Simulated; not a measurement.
# Sn, a composed functional: a self-consistent calculation at fixed positions

Program: an electronic-structure code (development build), plane waves with its own PAW datasets. The system is an isolated atom, molecule or cluster in a periodic box.

## Input

Lengths are in Å, energies in eV and positions fractional. Keys for the starting density, mixing and convergence are left out.

```yaml
crystal:
  lattice:
    - [9.176515, 0.0, 0.0]
    - [0.0, 11.144989, 0.0]
    - [0.0, 0.0, 8.426065]
  atoms:
    - { symbol: Sn, position: [0.841561, 0.02799, 0.438843] }
kpoints:
  mp_grid: { grid: [1, 1, 1], shift: [0.0, 0.0, 0.0] }
magnetization:
  spin_polarized: false
scf:
  occupations: { method: fermi_dirac }
  lower_state_search: "off"
hamiltonian:
  pseudopotentials: { kind: paw }
  xc:
    exchange: { pbe: { weight: 1.0, kappa: 1.122, mu: 0.2623 } }
    correlation: pbe
basis:
  ecutwfc: 420
```

## Result

- Free energy: -6063.3825 eV per cell, -6063.3825 eV per atom (its zero depends on the PAW datasets)
- Energy extrapolated to zero smearing: -6063.1916 eV per cell
- Valence electrons: 14
- k-points at the start of the run: 1
- Spin: not polarised

Electrons near each atom are the smooth valence density's integral over a sphere (radii in Å: Sn 1.40). The spheres may overlap, only waves up to 11 Å⁻¹ are summed, and the values aren't ionic charges.

| Atom | Electrons |
|---|---|
| Sn 1 | 11.95 |

Long-wave Fourier components of the smooth valence density, as its integral over the cell times exp(-iG·r), in electrons:

| h k l | d, Å | Re | Im |
|---|---|---|---|
| 0 1 0 | 11.145 | 13.1 | -2.32 |
| 1 0 0 | 9.177 | 7.05 | 10.9 |
| 0 0 1 | 8.426 | -11.9 | -4.80 |
| 1 1 0 | 7.084 | 8.42 | 9.01 |
| 1 -1 0 | 7.084 | 4.80 | 11.4 |
| 0 1 1 | 6.721 | -11.9 | -2.52 |
| 0 1 -1 | 6.721 | -10.3 | 6.48 |
| 1 0 1 | 6.207 | -2.27 | -11.7 |
| 1 0 -1 | 6.207 | -9.77 | -6.85 |
| 0 2 0 | 5.572 | 10.8 | -3.96 |
| 1 1 1 | 5.422 | -4.09 | -10.7 |
| 1 1 -1 | 5.422 | -10.4 | -4.81 |
| 1 -1 1 | 5.422 | -0.17 | -11.4 |
| 1 -1 -1 | 5.422 | -8.05 | -8.08 |

This state isn't known to be the ground state.
